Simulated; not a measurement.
# Br8W2Ru2, a composed functional: a self-consistent calculation at fixed positions

Program: an electronic-structure code (development build), plane waves with its own PAW datasets. The cell is a known structure type with other elements put in, at an estimated volume. It was generated, and needn't be a real material.

## Input

Lengths are in Å, energies in eV and positions fractional. Keys for the starting density, mixing and convergence are left out.

```yaml
crystal:
  lattice:
    - [6.447674, 0.0, 0.0]
    - [0.0, 7.852554, 0.0]
    - [0.0, 0.0, 6.836623]
  atoms:
    - { symbol: Br, position: [0.254, 0.3757, 0.3939] }
    - { symbol: Br, position: [0.746, 0.3757, 0.1061] }
    - { symbol: Br, position: [0.746, 0.6243, 0.6061] }
    - { symbol: Br, position: [0.254, 0.6243, 0.8939] }
    - { symbol: W, position: [0.0, 0.1773, 0.25] }
    - { symbol: W, position: [0.0, 0.8227, 0.75] }
    - { symbol: Br, position: [0.2176, 0.108, 0.9321] }
    - { symbol: Br, position: [0.7824, 0.108, 0.5679] }
    - { symbol: Br, position: [0.7824, 0.892, 0.0679] }
    - { symbol: Br, position: [0.2176, 0.892, 0.4321] }
    - { symbol: Ru, position: [0.5, 0.6712, 0.25] }
    - { symbol: Ru, position: [0.5, 0.3288, 0.75] }
kpoints:
  mp_grid: { grid: [3, 3, 3], shift: [0.0, 0.5, 0.0] }
magnetization:
  spin_polarized: false
scf:
  occupations: { method: fermi_dirac, width: 0.0719 }
  lower_state_search: "off"
hamiltonian:
  pseudopotentials: { kind: paw }
  xc: { exchange: r2scan, correlation: pbesol }
basis:
  ecutwfc: 500
```

## Result

- Free energy: -55004.3508 eV per cell, -4583.6959 eV per atom (its zero depends on the PAW datasets)
- Energy extrapolated to zero smearing: -55004.2406 eV per cell
- Valence electrons: 116
- k-points at the start of the run: 10
- Spin: not polarised

Electrons near each atom are the smooth valence density's integral over a sphere (radii in Å: Br 1.40, W 1.40, Ru 1.40). The spheres may overlap, only waves up to 11 Å⁻¹ are summed, and the values aren't ionic charges.

| Atom | Electrons |
|---|---|
| Br 1 | 6.14 |
| Br 2 | 6.14 |
| Br 3 | 6.14 |
| Br 4 | 6.14 |
| W 5 | 12.16 |
| W 6 | 12.16 |
| Br 7 | 6.12 |
| Br 8 | 6.12 |
| Br 9 | 6.12 |
| Br 10 | 6.12 |
| Ru 11 | 14.56 |
| Ru 12 | 14.56 |

Long-wave Fourier components of the smooth valence density, as its integral over the cell times exp(-iG·r), in electrons:

| h k l | d, Å | Re | Im |
|---|---|---|---|
| 0 1 0 | 7.853 | -1.31 | 0.00 |
| 1 0 0 | 6.448 | -0.44 | 0.00 |
| 0 1 1 | 5.156 | 0.20 | 0.00 |
| 0 1 -1 | 5.156 | -0.20 | 0.00 |
| 1 1 0 | 4.983 | 25.2 | 0.00 |
| 1 -1 0 | 4.983 | 25.2 | 0.00 |
| 1 1 1 | 4.027 | -36.7 | 0.00 |
| 1 1 -1 | 4.027 | 36.5 | 0.00 |
| 1 -1 1 | 4.027 | 36.7 | 0.00 |
| 1 -1 -1 | 4.027 | -36.5 | 0.00 |
| 0 2 0 | 3.926 | -20.7 | 0.00 |
| 0 0 2 | 3.418 | -25.3 | 0.00 |
| 0 2 1 | 3.405 | -16.5 | 0.00 |
| 0 2 -1 | 3.405 | 16.5 | 0.00 |

This state isn't known to be the ground state.
